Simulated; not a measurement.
# Th6Ga4, LDA with spin-orbit coupling: a self-consistent calculation at fixed positions

Program: an electronic-structure code (development build), plane waves with its own PAW datasets. The cell matches entry 1522654 of the Crystallography Open Database, at 0.971 times its volume per atom.

## Input

Lengths are in Å, energies in eV and positions fractional. Keys for the starting density, mixing and convergence are left out.

```yaml
crystal:
  lattice:
    - [7.922389, 0.0, 0.0]
    - [0.0, 7.922389, 0.0]
    - [0.0, 0.0, 4.183022]
  atoms:
    - { symbol: Th, position: [0.0, 0.0, 0.0] }
    - { symbol: Th, position: [0.5, 0.5, 0.0] }
    - { symbol: Ga, position: [0.3827, 0.8827, 0.0] }
    - { symbol: Ga, position: [0.1173, 0.3827, 0.0] }
    - { symbol: Ga, position: [0.6173, 0.1173, 0.0] }
    - { symbol: Ga, position: [0.8827, 0.6173, 0.0] }
    - { symbol: Th, position: [0.1768, 0.6768, 0.5] }
    - { symbol: Th, position: [0.3232, 0.1768, 0.5] }
    - { symbol: Th, position: [0.8232, 0.3232, 0.5] }
    - { symbol: Th, position: [0.6768, 0.8232, 0.5] }
kpoints:
  mp_grid: { grid: [3, 3, 4], shift: [0.0, 0.0, 0.5] }
magnetization:
  noncollinear: true
  spin_orbit: true
scf:
  occupations: { method: fermi_dirac, width: 0.1127 }
hamiltonian:
  pseudopotentials: { kind: paw_fr }
  xc: lda
basis:
  ecutwfc: 420
```

## Result

- Free energy: -92486.3310 eV per cell, -9248.6331 eV per atom (its zero depends on the PAW datasets)
- Energy extrapolated to zero smearing: -92486.0729 eV per cell
- Valence electrons: 124
- k-points at the start of the run: 6
- Spin: spinor wavefunctions, with every site's spin moment under 0.01 μB

Electrons near each atom are the smooth valence density's integral over a sphere (radii in Å: Th 1.40, Ga 1.40). The spheres may overlap, only waves up to 11 Å⁻¹ are summed, and the values aren't ionic charges.

| Atom | Electrons |
|---|---|
| Th 1 | 8.60 |
| Th 2 | 8.60 |
| Ga 3 | 12.28 |
| Ga 4 | 12.28 |
| Ga 5 | 12.28 |
| Ga 6 | 12.28 |
| Th 7 | 8.58 |
| Th 8 | 8.58 |
| Th 9 | 8.58 |
| Th 10 | 8.58 |

Long-wave Fourier components of the smooth valence density, as its integral over the cell times exp(-iG·r), in electrons:

| h k l | d, Å | Re | Im |
|---|---|---|---|
| 1 1 0 | 5.602 | -15.2 | 0.00 |
| 1 -1 0 | 5.602 | -15.2 | 0.00 |
| 0 0 1 | 4.183 | 29.8 | 0.00 |
| 0 2 0 | 3.961 | 1.40 | 0.00 |
| 2 0 0 | 3.961 | 1.40 | 0.00 |
| 1 2 0 | 3.543 | 12.1 | 0.00 |
| 1 -2 0 | 3.543 | -12.1 | 0.00 |
| 2 1 0 | 3.543 | -12.1 | 0.00 |
| 2 -1 0 | 3.543 | 12.1 | 0.00 |
| 1 1 1 | 3.352 | -8.18 | 0.00 |
| 1 1 -1 | 3.352 | -8.18 | 0.00 |
| 1 -1 1 | 3.352 | -8.18 | 0.00 |
| 1 -1 -1 | 3.352 | -8.18 | 0.00 |
| 0 2 1 | 2.876 | 18.6 | 0.00 |

This state isn't known to be the ground state.
